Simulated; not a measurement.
# PtK2Cl6, r2SCAN: a self-consistent calculation at fixed positions

Program: an electronic-structure code (development build), plane waves with its own PAW datasets. The cell is disordered. It was generated, and needn't be a real material.

## Input

Lengths are in Å, energies in eV and positions fractional. Keys for the starting density, mixing and convergence are left out.

```yaml
crystal:
  lattice:
    - [5.670188, -0.351472, -0.028113]
    - [-0.15631, 5.490415, -0.643933]
    - [-0.615517, 1.750125, 8.022281]
  atoms:
    - { symbol: Pt, position: [0.38521, 0.83007, 0.401235] }
    - { symbol: K, position: [0.78738, 0.277441, 0.988323] }
    - { symbol: K, position: [0.043621, 0.843213, 0.716833] }
    - { symbol: Cl, position: [0.412925, 0.42169, 0.231659] }
    - { symbol: Cl, position: [0.009328, 0.411208, 0.358952] }
    - { symbol: Cl, position: [0.82382, 0.821549, 0.27412] }
    - { symbol: Cl, position: [0.268079, 0.034497, 0.085603] }
    - { symbol: Cl, position: [0.505681, 0.740299, 0.97425] }
    - { symbol: Cl, position: [0.634943, 0.212123, 0.570433] }
kpoints:
  mp_grid: { grid: [3, 4, 3], shift: [0.5, 0.5, 0.0] }
magnetization:
  spin_polarized: false
scf:
  occupations: { method: fermi_dirac }
  lower_state_search: "off"
hamiltonian:
  pseudopotentials: { kind: paw }
  xc: r2scan
basis:
  ecutwfc: 500
```

## Result

- Free energy: -22125.3990 eV per cell, -2458.3777 eV per atom (its zero depends on the PAW datasets)
- Energy extrapolated to zero smearing: -22125.2311 eV per cell
- Valence electrons: 78
- k-points at the start of the run: 18
- Spin: not polarised

Electrons near each atom are the smooth valence density's integral over a sphere (radii in Å: Pt 1.40, K 1.40, Cl 1.28). The spheres may overlap, only waves up to 11 Å⁻¹ are summed, and the values aren't ionic charges.

| Atom | Electrons |
|---|---|
| Pt 1 | 16.45 |
| K 2 | 7.81 |
| K 3 | 7.79 |
| Cl 4 | 6.05 |
| Cl 5 | 6.04 |
| Cl 6 | 6.07 |
| Cl 7 | 6.13 |
| Cl 8 | 6.18 |
| Cl 9 | 6.11 |

Long-wave Fourier components of the smooth valence density, as the integral over the cell of the density times exp(-iG·r), in electrons:

| h k l | d, Å | Re | Im |
|---|---|---|---|
| 0 0 1 | 8.164 | -5.52 | -18.4 |
| 1 0 0 | 5.638 | -9.94 | -4.28 |
| 0 1 0 | 5.485 | 9.39 | 10.5 |
| 1 0 -1 | 4.834 | 9.19 | -2.68 |
| 0 1 1 | 4.760 | 0.56 | -5.04 |
| 1 0 1 | 4.466 | -4.55 | 14.0 |
| 0 1 -1 | 4.370 | -5.68 | -11.1 |
| 1 -1 0 | 4.100 | -14.6 | -0.09 |
| 0 0 2 | 4.082 | 4.75 | 9.65 |
| 1 -1 -1 | 3.872 | 2.12 | -1.45 |
| 1 1 0 | 3.782 | 9.77 | -10.8 |
| 1 -1 1 | 3.486 | 17.2 | -0.45 |
| 1 0 -2 | 3.448 | -15.2 | 7.04 |
| 1 1 1 | 3.441 | -6.08 | 5.25 |

This state isn't known to be the ground state.
